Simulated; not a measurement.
# Cd12Al2Sb2, a composed functional: a self-consistent calculation at fixed positions

Program: an electronic-structure code (development build), plane waves with its own PAW datasets. The cell is a known structure type with other elements put in, at an estimated volume. It was generated, and needn't be a real material.

## Input

Lengths are in Å, energies in eV and positions fractional. Keys for the starting density, mixing and convergence are left out.

```yaml
crystal:
  lattice:
    - [3.934232, 5.577407, 5.376988]
    - [3.934232, -5.577407, 5.376988]
    - [3.021133, 0.0, -5.376988]
  atoms:
    - { symbol: Cd, position: [0.4435, 0.7813, 0.9249] }
    - { symbol: Cd, position: [0.2187, 0.5565, 0.0751] }
    - { symbol: Cd, position: [0.5565, 0.2187, 0.0751] }
    - { symbol: Cd, position: [0.7813, 0.4435, 0.9249] }
    - { symbol: Al, position: [0.2032, 0.2032, 0.3631] }
    - { symbol: Al, position: [0.7968, 0.7968, 0.6369] }
    - { symbol: Sb, position: [0.1976, 0.8024, 0.0] }
    - { symbol: Sb, position: [0.8024, 0.1976, 0.0] }
    - { symbol: Cd, position: [0.2867, 0.9727, 0.4524] }
    - { symbol: Cd, position: [0.0273, 0.7133, 0.5476] }
    - { symbol: Cd, position: [0.7133, 0.0273, 0.5476] }
    - { symbol: Cd, position: [0.9727, 0.2867, 0.4524] }
    - { symbol: Cd, position: [0.3744, 0.3744, 0.5516] }
    - { symbol: Cd, position: [0.6256, 0.6256, 0.4484] }
    - { symbol: Cd, position: [0.1535, 0.1535, 0.9833] }
    - { symbol: Cd, position: [0.8465, 0.8465, 0.0167] }
kpoints:
  mp_grid: { grid: [3, 3, 3], shift: [0.0, 0.0, 0.5] }
magnetization:
  spin_polarized: false
scf:
  occupations: { method: fermi_dirac }
  lower_state_search: "off"
hamiltonian:
  pseudopotentials: { kind: paw }
  xc:
    exchange: { pbe: { weight: 1.0, kappa: 0.989, mu: 0.1051 } }
    correlation: { pbe: { weight: 1.0, beta: 0.0627 } }
basis:
  ecutwfc: 420
```

## Result

- Free energy: -111723.2759 eV per cell, -6982.7047 eV per atom (its zero depends on the PAW datasets)
- Energy extrapolated to zero smearing: -111723.1582 eV per cell
- Valence electrons: 276
- k-points at the start of the run: 10
- Spin: not polarised

Electrons near each atom are the smooth valence density's integral over a sphere (radii in Å: Cd 1.40, Al 1.40, Sb 1.40). The spheres may overlap, only waves up to 11 Å⁻¹ are summed, and the values aren't ionic charges.

| Atom | Electrons |
|---|---|
| Cd 1 | 18.86 |
| Cd 2 | 18.86 |
| Cd 3 | 18.86 |
| Cd 4 | 18.86 |
| Al 5 | 3.55 |
| Al 6 | 3.55 |
| Sb 7 | 13.70 |
| Sb 8 | 13.70 |
| Cd 9 | 18.91 |
| Cd 10 | 18.91 |
| Cd 11 | 18.91 |
| Cd 12 | 18.91 |
| Cd 13 | 18.85 |
| Cd 14 | 18.85 |
| Cd 15 | 18.87 |
| Cd 16 | 18.87 |

Long-wave Fourier components of the smooth valence density, as its integral over the cell times exp(-iG·r), in electrons:

| h k l | d, Å | Re | Im |
|---|---|---|---|
| 0 1 0 | 8.210 | 5.81 | 0.00 |
| 1 0 0 | 8.210 | 5.81 | 0.00 |
| 1 1 0 | 6.064 | 16.4 | 0.00 |
| 0 0 1 | 5.613 | 19.7 | 0.00 |
| 1 -1 0 | 5.577 | -9.99 | 0.00 |
| 0 1 -1 | 5.392 | 12.2 | 0.00 |
| 1 0 -1 | 5.392 | 12.2 | 0.00 |
| 1 1 -1 | 5.377 | 27.2 | 0.00 |
| 0 1 1 | 4.126 | -6.82 | 0.00 |
| 1 0 1 | 4.126 | -6.82 | 0.00 |
| 0 2 0 | 4.105 | -34.8 | 0.00 |
| 2 0 0 | 4.105 | -34.8 | 0.00 |
| 1 -1 1 | 3.956 | -23.1 | 0.00 |
| 1 -1 -1 | 3.956 | -23.1 | 0.00 |

This state isn't known to be the ground state.
